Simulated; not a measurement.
# O8W2PdLi2, PBE: a self-consistent calculation at fixed positions

Program: an electronic-structure code (development build), plane waves with its own PAW datasets. The cell is a known structure type with other elements put in, then strained and with its atoms displaced. It was generated, and needn't be a real material.

## Input

Lengths are in Å, energies in eV and positions fractional. Keys for the starting density, mixing and convergence are left out.

```yaml
crystal:
  lattice:
    - [5.056499, -0.077525, 0.02552]
    - [2.194145, 5.059, 0.00358]
    - [0.417325, 1.956772, 5.70927]
  atoms:
    - { symbol: O, position: [0.281646, 0.279382, 0.090149] }
    - { symbol: O, position: [0.72185, 0.74681, 0.917593] }
    - { symbol: W, position: [0.253396, 0.980038, 0.328248] }
    - { symbol: W, position: [0.722801, 0.025497, 0.669854] }
    - { symbol: Pd, position: [0.501277, 0.489568, 0.003068] }
    - { symbol: O, position: [0.850659, 0.225035, 0.353682] }
    - { symbol: O, position: [0.164803, 0.77274, 0.654395] }
    - { symbol: Li, position: [0.93856, 0.56588, 0.250756] }
    - { symbol: Li, position: [0.037979, 0.427339, 0.782222] }
    - { symbol: O, position: [0.239844, 0.740282, 0.190067] }
    - { symbol: O, position: [0.762914, 0.261385, 0.79717] }
    - { symbol: O, position: [0.668879, 0.796076, 0.447611] }
    - { symbol: O, position: [0.336424, 0.22199, 0.563404] }
kpoints:
  mp_grid: { grid: [4, 4, 3], shift: [0.0, 0.0, 0.0] }
magnetization:
  spin_polarized: false
scf:
  occupations: { method: fermi_dirac }
  lower_state_search: "off"
hamiltonian:
  pseudopotentials: { kind: paw }
  xc: pbe
basis:
  ecutwfc: 420
```

## Result

- Free energy: -32694.9661 eV per cell, -2514.9974 eV per atom (its zero depends on the PAW datasets)
- Energy extrapolated to zero smearing: -32694.9353 eV per cell
- Valence electrons: 100
- k-points at the start of the run: 26
- Spin: not polarised

Electrons near each atom are the smooth valence density's integral over a sphere (radii in Å: O 0.95, W 1.40, Pd 1.40, Li 1.40). The spheres may overlap, only waves up to 11 Å⁻¹ are summed, and the values aren't ionic charges.

| Atom | Electrons |
|---|---|
| O 1 | 5.86 |
| O 2 | 5.84 |
| W 3 | 13.17 |
| W 4 | 13.54 |
| Pd 5 | 17.61 |
| O 6 | 5.73 |
| O 7 | 5.67 |
| Li 8 | 3.27 |
| Li 9 | 3.31 |
| O 10 | 5.75 |
| O 11 | 5.78 |
| O 12 | 5.66 |
| O 13 | 5.70 |

Long-wave Fourier components of the smooth valence density, as its integral over the cell times exp(-iG·r), in electrons:

| h k l | d, Å | Re | Im |
|---|---|---|---|
| 0 0 1 | 5.710 | 1.59 | 0.06 |
| 0 1 0 | 4.817 | 3.65 | -1.42 |
| 1 0 0 | 4.660 | -13.0 | 0.13 |
| 0 1 1 | 4.463 | -24.4 | 0.34 |
| 1 1 0 | 4.264 | 10.6 | 1.59 |
| 1 1 1 | 3.865 | -5.42 | 0.18 |
| 1 0 -1 | 3.729 | 6.46 | 0.64 |
| 1 0 1 | 3.502 | -29.0 | -1.49 |
| 0 1 -1 | 3.206 | -26.5 | -0.57 |
| 1 1 -1 | 3.095 | 23.8 | 1.55 |
| 0 1 2 | 2.903 | -15.4 | 0.81 |
| 0 0 2 | 2.855 | 1.20 | -0.82 |
| 1 -1 0 | 2.848 | 4.96 | -0.01 |
| 1 -1 -1 | 2.822 | 22.0 | 1.13 |

This state isn't known to be the ground state.
